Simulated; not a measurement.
# O6Si2Sr4Br2, r2SCAN: a self-consistent calculation at fixed positions

Program: an electronic-structure code (development build), plane waves with its own PAW datasets. The cell is a known structure type with other elements put in, at an estimated volume. It was generated, and needn't be a real material.

## Input

Lengths are in Å, energies in eV and positions fractional. Keys for the starting density, mixing and convergence are left out.

```yaml
crystal:
  lattice:
    - [4.068162, 0.0, 0.0]
    - [0.0, 4.068162, 0.0]
    - [0.0, 0.0, 14.915859]
  atoms:
    - { symbol: O, position: [0.25, 0.25, 0.0745] }
    - { symbol: O, position: [0.75, 0.75, 0.9255] }
    - { symbol: Si, position: [0.25, 0.25, 0.2069] }
    - { symbol: Si, position: [0.75, 0.75, 0.7931] }
    - { symbol: Sr, position: [0.75, 0.75, 0.3442] }
    - { symbol: Sr, position: [0.25, 0.25, 0.6558] }
    - { symbol: Sr, position: [0.75, 0.75, 0.0981] }
    - { symbol: Sr, position: [0.25, 0.25, 0.9019] }
    - { symbol: Br, position: [0.25, 0.25, 0.4247] }
    - { symbol: Br, position: [0.75, 0.75, 0.5753] }
    - { symbol: O, position: [0.25, 0.75, 0.2296] }
    - { symbol: O, position: [0.75, 0.25, 0.2296] }
    - { symbol: O, position: [0.75, 0.25, 0.7704] }
    - { symbol: O, position: [0.25, 0.75, 0.7704] }
kpoints:
  mp_grid: { grid: [5, 5, 2], shift: [0.0, 0.0, 0.5] }
magnetization:
  spin_polarized: false
scf:
  occupations: { method: fermi_dirac, width: 0.012 }
  lower_state_search: "off"
hamiltonian:
  pseudopotentials: { kind: paw }
  xc: r2scan
basis:
  ecutwfc: 500
```

## Result

- Free energy: -24513.9528 eV per cell, -1750.9966 eV per atom (its zero depends on the PAW datasets)
- Energy extrapolated to zero smearing: -24513.9517 eV per cell
- Valence electrons: 98
- k-points at the start of the run: 6
- Spin: not polarised

Electrons near each atom are the smooth valence density's integral over a sphere (radii in Å: O 0.95, Si 1.40, Sr 1.40, Br 1.40). The spheres may overlap, only waves up to 11 Å⁻¹ are summed, and the values aren't ionic charges.

| Atom | Electrons |
|---|---|
| O 1 | 5.62 |
| O 2 | 5.62 |
| Si 3 | 3.55 |
| Si 4 | 3.55 |
| Sr 5 | 8.02 |
| Sr 6 | 8.02 |
| Sr 7 | 7.98 |
| Sr 8 | 7.98 |
| Br 9 | 6.19 |
| Br 10 | 6.19 |
| O 11 | 5.66 |
| O 12 | 5.66 |
| O 13 | 5.66 |
| O 14 | 5.66 |

Long-wave Fourier components of the smooth valence density, as its integral over the cell times exp(-iG·r), in electrons:

| h k l | d, Å | Re | Im |
|---|---|---|---|
| 0 0 1 | 14.916 | 8.57 | 0.00 |
| 0 0 2 | 7.458 | -14.7 | 0.00 |
| 0 0 3 | 4.972 | -1.33 | 0.00 |
| 0 1 1 | 3.925 | 5.13 | 0.00 |
| 0 1 -1 | 3.925 | -5.13 | 0.00 |
| 1 0 1 | 3.925 | 5.13 | 0.00 |
| 1 0 -1 | 3.925 | -5.13 | 0.00 |
| 0 0 4 | 3.729 | -3.51 | 0.00 |
| 0 1 2 | 3.571 | -3.10 | 0.00 |
| 0 1 -2 | 3.571 | 3.10 | 0.00 |
| 1 0 2 | 3.571 | -3.10 | 0.00 |
| 1 0 -2 | 3.571 | 3.10 | 0.00 |
| 0 1 3 | 3.148 | -2.71 | 0.00 |
| 0 1 -3 | 3.148 | 2.71 | 0.00 |

This state isn't known to be the ground state.
